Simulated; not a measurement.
# Au2Sn8Mg2, r2SCAN: a self-consistent calculation at fixed positions

Program: an electronic-structure code (development build), plane waves with its own PAW datasets. The cell is a known structure type with other elements put in, then strained and with its atoms displaced. It was generated, and needn't be a real material.

## Input

Lengths are in Å, energies in eV and positions fractional. Keys for the starting density, mixing and convergence are left out.

```yaml
crystal:
  lattice:
    - [0.015329, 6.720481, 0.101071]
    - [6.738447, 0.015329, 0.1049]
    - [3.289969, 3.284158, -5.326963]
  atoms:
    - { symbol: Au, position: [0.258367, 0.256305, 0.483097] }
    - { symbol: Au, position: [0.740643, 0.749026, 0.503213] }
    - { symbol: Sn, position: [0.710175, 0.511105, 0.2803] }
    - { symbol: Sn, position: [0.513586, 0.01764, 0.283468] }
    - { symbol: Sn, position: [0.010909, 0.201614, 0.279089] }
    - { symbol: Sn, position: [0.206357, 0.695421, 0.282393] }
    - { symbol: Sn, position: [0.785736, 0.301568, 0.722929] }
    - { symbol: Sn, position: [0.985206, 0.7912, 0.722603] }
    - { symbol: Sn, position: [0.490715, 0.979173, 0.717327] }
    - { symbol: Sn, position: [0.28348, 0.479558, 0.728776] }
    - { symbol: Mg, position: [0.006739, 0.997035, 0.000842] }
    - { symbol: Mg, position: [0.513697, 0.503582, 0.987976] }
kpoints:
  mp_grid: { grid: [3, 3, 4], shift: [0.5, 0.5, 0.5] }
magnetization:
  spin_polarized: false
scf:
  occupations: { method: fermi_dirac, width: 0.0301 }
  lower_state_search: "off"
hamiltonian:
  pseudopotentials: { kind: paw }
  xc: r2scan
basis:
  ecutwfc: 500
```

## Result

- Free energy: -78485.4449 eV per cell, -6540.4537 eV per atom (its zero depends on the PAW datasets)
- Energy extrapolated to zero smearing: -78485.4378 eV per cell
- Valence electrons: 170
- k-points at the start of the run: 18
- Spin: not polarised

Electrons near each atom are the smooth valence density's integral over a sphere (radii in Å: Au 1.40, Sn 1.40, Mg 1.40). The spheres may overlap, only waves up to 11 Å⁻¹ are summed, and the values aren't ionic charges.

| Atom | Electrons |
|---|---|
| Au 1 | 18.17 |
| Au 2 | 18.21 |
| Sn 3 | 12.38 |
| Sn 4 | 12.41 |
| Sn 5 | 12.39 |
| Sn 6 | 12.37 |
| Sn 7 | 12.38 |
| Sn 8 | 12.38 |
| Sn 9 | 12.41 |
| Sn 10 | 12.37 |
| Mg 11 | 9.11 |
| Mg 12 | 9.21 |

Long-wave Fourier components of the smooth valence density, as its integral over the cell times exp(-iG·r), in electrons:

| h k l | d, Å | Re | Im |
|---|---|---|---|
| 0 1 0 | 5.806 | -1.98 | -0.01 |
| 1 0 0 | 5.791 | -1.39 | 1.02 |
| 0 1 1 | 5.644 | -2.95 | -1.00 |
| 1 0 1 | 5.636 | 0.22 | -0.87 |
| 0 0 1 | 5.426 | -31.7 | -0.56 |
| 1 1 1 | 4.766 | 20.9 | -0.62 |
| 1 -1 0 | 4.748 | 18.8 | -0.41 |
| 1 1 0 | 3.661 | -8.32 | 0.20 |
| 1 -1 1 | 3.574 | -5.97 | -1.74 |
| 1 -1 -1 | 3.572 | -6.77 | -0.50 |
| 1 1 2 | 3.505 | -7.83 | -1.96 |
| 0 2 1 | 3.368 | 11.6 | 0.10 |
| 2 0 1 | 3.359 | 17.6 | -0.31 |
| 0 1 -1 | 3.229 | 2.25 | 0.86 |

This state isn't known to be the ground state.
